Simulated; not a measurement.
# Bi2H2Sr, revPBE: a self-consistent calculation at fixed positions

Program: an electronic-structure code (development build), plane waves with its own PAW datasets. The cell is a known structure type with other elements put in, at an estimated volume. It was generated, and needn't be a real material.

## Input

Lengths are in Å, energies in eV and positions fractional. Keys for the starting density, mixing and convergence are left out.

```yaml
crystal:
  lattice:
    - [2.403242, 4.162535, 0.0]
    - [-2.403242, 4.162535, 0.0]
    - [0.0, 0.0, 5.141052]
  atoms:
    - { symbol: Bi, position: [0.3333, 0.3334, 0.4656] }
    - { symbol: Bi, position: [0.6667, 0.6666, 0.5344] }
    - { symbol: H, position: [0.3333, 0.3334, 0.1067] }
    - { symbol: H, position: [0.6667, 0.6666, 0.8933] }
    - { symbol: Sr, position: [0.0, 0.0, 0.0] }
kpoints:
  mp_grid: { grid: [4, 4, 4], shift: [0.0, 0.0, 0.5] }
magnetization:
  spin_polarized: false
scf:
  occupations: { method: fermi_dirac, width: 0.0287 }
  lower_state_search: "off"
hamiltonian:
  pseudopotentials: { kind: paw }
  xc: revpbe
basis:
  ecutwfc: 420
```

## Result

- Free energy: -28393.6284 eV per cell, -5678.7257 eV per atom (its zero depends on the PAW datasets)
- Energy extrapolated to zero smearing: -28393.6264 eV per cell
- Valence electrons: 42
- k-points at the start of the run: 20
- Spin: not polarised

Electrons near each atom are the smooth valence density's integral over a sphere (radii in Å: Bi 1.40, H 0.66, Sr 1.40). The spheres may overlap, only waves up to 11 Å⁻¹ are summed, and the values aren't ionic charges.

| Atom | Electrons |
|---|---|
| Bi 1 | 13.14 |
| Bi 2 | 13.14 |
| H 3 | 0.65 |
| H 4 | 0.65 |
| Sr 5 | 8.01 |

Long-wave Fourier components of the smooth valence density, as its integral over the cell times exp(-iG·r), in electrons:

| h k l | d, Å | Re | Im |
|---|---|---|---|
| 0 0 1 | 5.141 | -14.3 | 0.00 |
| 0 1 0 | 4.162 | -5.06 | 0.00 |
| 1 0 0 | 4.162 | -5.05 | 0.00 |
| 1 1 0 | 4.162 | -5.05 | 0.00 |
| 0 1 1 | 3.235 | 8.82 | 0.00 |
| 0 1 -1 | 3.235 | 16.6 | 0.00 |
| 1 0 1 | 3.235 | 8.82 | 0.00 |
| 1 0 -1 | 3.235 | 16.6 | 0.00 |
| 1 1 1 | 3.235 | 16.6 | 0.00 |
| 1 1 -1 | 3.235 | 8.82 | 0.00 |
| 0 0 2 | 2.571 | 16.1 | 0.00 |
| 1 -1 0 | 2.403 | 16.4 | 0.00 |
| 1 2 0 | 2.403 | 16.4 | 0.00 |
| 2 1 0 | 2.403 | 16.4 | 0.00 |

This state isn't known to be the ground state.
